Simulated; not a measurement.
# SnS2, a composed functional: a self-consistent calculation at fixed positions

Program: an electronic-structure code (development build), plane waves with its own PAW datasets. The cell matches entry 7038081 of the Crystallography Open Database, at 1.017 times its volume per atom.

## Input

Lengths are in Å, energies in eV and positions fractional. Keys for the starting density, mixing and convergence are left out.

```yaml
crystal:
  lattice:
    - [3.6182222, 0.0, 0.0]
    - [-1.8091111, 3.13347314, 0.0]
    - [0.0, 0.0, 5.52441786]
  atoms:
    - { symbol: Sn, position: [0.0, 0.0, 0.0] }
    - { symbol: S, position: [0.6667, 0.3333, 0.2639] }
    - { symbol: S, position: [0.3333, 0.6667, 0.7361] }
kpoints:
  mp_grid: { grid: [6, 6, 3], shift: [0.0, 0.0, 0.5] }
magnetization:
  spin_polarized: false
scf:
  occupations: { method: fermi_dirac, width: 0.0399 }
  lower_state_search: "off"
hamiltonian:
  pseudopotentials: { kind: paw }
  xc: { exchange: { rpw86: 0.73, pbe: 0.27 }, correlation: lda }
basis:
  ecutwfc: 420
```

## Result

- Free energy: -7976.0320 eV per cell, -2658.6773 eV per atom (its zero depends on the PAW datasets)
- Energy extrapolated to zero smearing: -7976.0320 eV per cell
- Valence electrons: 26
- k-points at the start of the run: 34
- Spin: not polarised

Electrons near each atom are the smooth valence density's integral over a sphere (radii in Å: Sn 1.40, S 1.32). The spheres may overlap, only waves up to 11 Å⁻¹ are summed, and the values aren't ionic charges.

| Atom | Electrons |
|---|---|
| Sn 1 | 12.33 |
| S 2 | 5.42 |
| S 3 | 5.42 |

Long-wave Fourier components of the smooth valence density, as its integral over the cell times exp(-iG·r), in electrons:

| h k l | d, Å | Re | Im |
|---|---|---|---|
| 0 0 1 | 5.524 | 10.6 | 0.00 |
| 0 1 0 | 3.134 | 5.52 | 0.00 |
| 1 0 0 | 3.134 | 5.52 | 0.00 |
| 1 -1 0 | 3.134 | 5.52 | 0.00 |
| 0 0 2 | 2.762 | 3.07 | 0.00 |
| 0 1 1 | 2.726 | 3.70 | 0.00 |
| 0 1 -1 | 2.726 | 11.5 | 0.00 |
| 1 0 1 | 2.726 | 11.5 | 0.00 |
| 1 0 -1 | 2.726 | 3.70 | 0.00 |
| 1 -1 1 | 2.726 | 3.71 | 0.00 |
| 1 -1 -1 | 2.726 | 11.5 | 0.00 |
| 0 1 2 | 2.072 | 6.64 | 0.00 |
| 0 1 -2 | 2.072 | 6.33 | 0.00 |
| 1 0 2 | 2.072 | 6.33 | 0.00 |

This state isn't known to be the ground state.
